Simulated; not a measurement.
# Ir4Lu4Si4, r2SCAN: a self-consistent calculation at fixed positions

Program: an electronic-structure code (development build), plane waves with its own PAW datasets. The cell is a slab in vacuum. It was generated, and needn't be a real material.

## Input

Lengths are in Å, energies in eV and positions fractional. Keys for the starting density, mixing and convergence are left out.

```yaml
crystal:
  lattice:
    - [6.490001, 0.0, 0.0]
    - [0.044034, -7.540033, 0.0]
    - [0.0, 0.0, 19.34696524]
  atoms:
    - { symbol: Ir, position: [0.36313, 0.397408, 0.54829149] }
    - { symbol: Ir, position: [0.134764, 0.915559, 0.4394495] }
    - { symbol: Ir, position: [0.853362, 0.037743, 0.56065461] }
    - { symbol: Ir, position: [0.658559, 0.551136, 0.43934539] }
    - { symbol: Lu, position: [0.964778, 0.65003, 0.55673664] }
    - { symbol: Lu, position: [0.527945, 0.155081, 0.44186221] }
    - { symbol: Lu, position: [0.52736, 0.814824, 0.5475983] }
    - { symbol: Lu, position: [0.011218, 0.288238, 0.44131277] }
    - { symbol: Si, position: [0.155889, 0.090078, 0.56032951] }
    - { symbol: Si, position: [0.31835, 0.6112, 0.45165209] }
    - { symbol: Si, position: [0.71013, 0.39081, 0.55945766] }
    - { symbol: Si, position: [0.785982, 0.889835, 0.45707801] }
kpoints:
  mp_grid: { grid: [3, 3, 1], shift: [0.5, 0.0, 0.0] }
magnetization:
  spin_polarized: false
scf:
  occupations: { method: fermi_dirac }
  lower_state_search: "off"
hamiltonian:
  pseudopotentials: { kind: paw }
  xc: r2scan
efield:
  axis: 3
  dipole_correction: true
basis:
  ecutwfc: 500
```

## Result

- Free energy: -109322.6104 eV per cell, -9110.2175 eV per atom (its zero depends on the PAW datasets)
- Energy extrapolated to zero smearing: -109322.4573 eV per cell
- Valence electrons: 184
- k-points at the start of the run: 5
- Spin: not polarised

Electrons near each atom are the smooth valence density's integral over a sphere (radii in Å: Ir 1.40, Lu 1.40, Si 1.40). The spheres may overlap, only waves up to 11 Å⁻¹ are summed, and the values aren't ionic charges.

| Atom | Electrons |
|---|---|
| Ir 1 | 16.03 |
| Ir 2 | 15.96 |
| Ir 3 | 16.39 |
| Ir 4 | 15.99 |
| Lu 5 | 22.89 |
| Lu 6 | 22.84 |
| Lu 7 | 23.03 |
| Lu 8 | 22.79 |
| Si 9 | 4.00 |
| Si 10 | 3.60 |
| Si 11 | 3.56 |
| Si 12 | 3.96 |

Long-wave Fourier components of the smooth valence density, as its integral over the cell times exp(-iG·r), in electrons:

| h k l | d, Å | Re | Im |
|---|---|---|---|
| 0 0 1 | 19.347 | -170 | -2.39 |
| 0 0 2 | 9.674 | 132 | 3.84 |
| 0 1 0 | 7.540 | 4.72 | -1.46 |
| 0 1 1 | 7.025 | -19.9 | -1.13 |
| 0 1 -1 | 7.025 | 11.6 | 3.01 |
| 1 0 0 | 6.490 | 1.49 | 13.9 |
| 0 0 3 | 6.449 | -80.3 | -3.73 |
| 1 0 1 | 6.153 | -3.42 | -11.4 |
| 1 0 -1 | 6.153 | 2.09 | -13.9 |
| 0 1 2 | 5.947 | 32.1 | 4.46 |
| 0 1 -2 | 5.947 | -26.6 | -3.56 |
| 1 0 2 | 5.389 | 3.29 | 7.35 |
| 1 0 -2 | 5.389 | -6.35 | 11.2 |
| 1 1 0 | 4.933 | -10.8 | -0.35 |

This state isn't known to be the ground state.
